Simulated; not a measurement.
# Tm2As3MoCu2, PBE: a self-consistent calculation at fixed positions

Program: an electronic-structure code (development build), plane waves with its own PAW datasets. The cell is a crystal's, with a point defect. It was generated, and needn't be a real material.

## Input

Lengths are in Å, energies in eV and positions fractional. Keys for the starting density, mixing and convergence are left out.

```yaml
crystal:
  lattice:
    - [3.821222, -0.027211, -0.03176]
    - [-0.027211, 3.841142, 0.010345]
    - [-0.080578, 0.026247, 9.746582]
  atoms:
    - { symbol: Tm, position: [0.208271, 0.194609, 0.23288] }
    - { symbol: Tm, position: [0.766203, 0.73778, 0.743291] }
    - { symbol: As, position: [0.734301, 0.249919, 0.984002] }
    - { symbol: Mo, position: [0.165935, 0.824617, 0.999253] }
    - { symbol: As, position: [0.771731, 0.801073, 0.333372] }
    - { symbol: As, position: [0.227597, 0.261109, 0.663992] }
    - { symbol: Cu, position: [0.746954, 0.213021, 0.509552] }
    - { symbol: Cu, position: [0.19182, 0.719171, 0.48351] }
kpoints:
  mp_grid: { grid: [5, 5, 2], shift: [0.0, 0.0, 0.5] }
magnetization:
  spin_polarized: false
scf:
  occupations: { method: fermi_dirac }
  lower_state_search: "off"
hamiltonian:
  pseudopotentials: { kind: paw }
  xc: pbe
basis:
  ecutwfc: 420
```

## Result

- Free energy: -58598.9565 eV per cell, -7324.8696 eV per atom (its zero depends on the PAW datasets)
- Energy extrapolated to zero smearing: -58598.6087 eV per cell
- Valence electrons: 143
- k-points at the start of the run: 25
- Spin: not polarised

Electrons near each atom are the smooth valence density's integral over a sphere (radii in Å: Tm 1.40, As 1.40, Mo 1.40, Cu 1.40). The spheres may overlap, only waves up to 11 Å⁻¹ are summed, and the values aren't ionic charges.

| Atom | Electrons |
|---|---|
| Tm 1 | 21.17 |
| Tm 2 | 21.09 |
| As 3 | 14.35 |
| Mo 4 | 12.68 |
| As 5 | 14.52 |
| As 6 | 14.39 |
| Cu 7 | 18.86 |
| Cu 8 | 18.91 |

Long-wave Fourier components of the smooth valence density, as its integral over the cell times exp(-iG·r), in electrons:

| h k l | d, Å | Re | Im |
|---|---|---|---|
| 0 0 1 | 9.745 | -22.5 | 0.69 |
| 0 0 2 | 4.873 | 6.13 | -1.91 |
| 0 1 0 | 3.841 | 12.6 | -2.41 |
| 1 0 0 | 3.821 | 18.9 | 4.80 |
| 0 1 1 | 3.580 | -8.11 | -15.6 |
| 1 0 -1 | 3.577 | 15.3 | 3.11 |
| 0 1 -1 | 3.567 | 13.9 | 5.30 |
| 1 0 1 | 3.537 | -21.0 | -3.56 |
| 0 0 3 | 3.248 | 7.30 | 1.14 |
| 1 0 -2 | 3.031 | 17.8 | 3.38 |
| 0 1 2 | 3.024 | -23.0 | -3.00 |
| 0 1 -2 | 3.009 | 20.6 | -5.71 |
| 1 0 2 | 2.983 | -15.9 | 3.22 |
| 1 -1 0 | 2.728 | 7.60 | -6.49 |

This state isn't known to be the ground state.
